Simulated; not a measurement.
# CV, PBE0: a self-consistent calculation at fixed positions

Program: an electronic-structure code (development build), plane waves with its own PAW datasets. The cell is a known structure type with other elements put in, at an estimated volume. It was generated, and needn't be a real material.

## Input

Lengths are in Å, energies in eV and positions fractional. Keys for the starting density, mixing and convergence are left out.

```yaml
crystal:
  lattice:
    - [0.0, 2.20774, 2.20774]
    - [2.20774, 0.0, 2.20774]
    - [2.20774, 2.20774, 0.0]
  atoms:
    - { symbol: C, position: [0.0, 0.0, 0.0] }
    - { symbol: V, position: [0.5, 0.5, 0.5], spin: 2.0 }
kpoints:
  mp_grid: { grid: [7, 7, 7], shift: [0, 0, 0] }
magnetization:
  spin_polarized: true
scf:
  occupations: { method: fermi_dirac }
hamiltonian:
  pseudopotentials: { kind: paw }
  xc: pbe0
basis:
  ecutwfc: 420
```

## Result

- Free energy: -3162.4991 eV per cell, -1581.2495 eV per atom (its zero depends on the PAW datasets)
- Energy extrapolated to zero smearing: -3162.4981 eV per cell
- Valence electrons: 17
- k-points at the start of the run: 20
- Spin: collinear
- Total spin moment of the cell: about 1.0 μB

Electrons near each atom are the smooth valence density's integral over a sphere (radii in Å: C 1.06, V 1.40). The spheres may overlap, only waves up to 11 Å⁻¹ are summed, and the values aren't ionic charges. The spin moments are the program's own, from other spheres that don't overlap.

| Atom | Electrons | Spin moment, μB |
|---|---|---|
| C 1 | 3.77 | -0.21 |
| V 2 | 12.36 | 1.04 |

Long-wave Fourier components of the smooth valence density, as its integral over the cell times exp(-iG·r), in electrons:

| h k l | d, Å | Re | Im |
|---|---|---|---|
| 0 0 1 | 2.549 | -5.31 | 0.00 |
| 0 1 0 | 2.549 | -5.31 | 0.00 |
| 1 0 0 | 2.549 | -5.31 | 0.00 |
| 1 1 1 | 2.549 | -5.31 | 0.00 |
| 0 1 1 | 2.208 | 7.84 | 0.00 |
| 1 0 1 | 2.208 | 7.71 | 0.00 |
| 1 1 0 | 2.208 | 7.71 | 0.00 |
| 0 1 -1 | 1.561 | 4.46 | 0.00 |
| 1 0 -1 | 1.561 | 4.48 | 0.00 |
| 1 1 2 | 1.561 | 4.48 | 0.00 |
| 1 2 1 | 1.561 | 4.48 | 0.00 |
| 1 -1 0 | 1.561 | 4.48 | 0.00 |
| 2 1 1 | 1.561 | 4.46 | 0.00 |
| 0 1 2 | 1.331 | -2.83 | 0.00 |

This state isn't known to be the ground state.
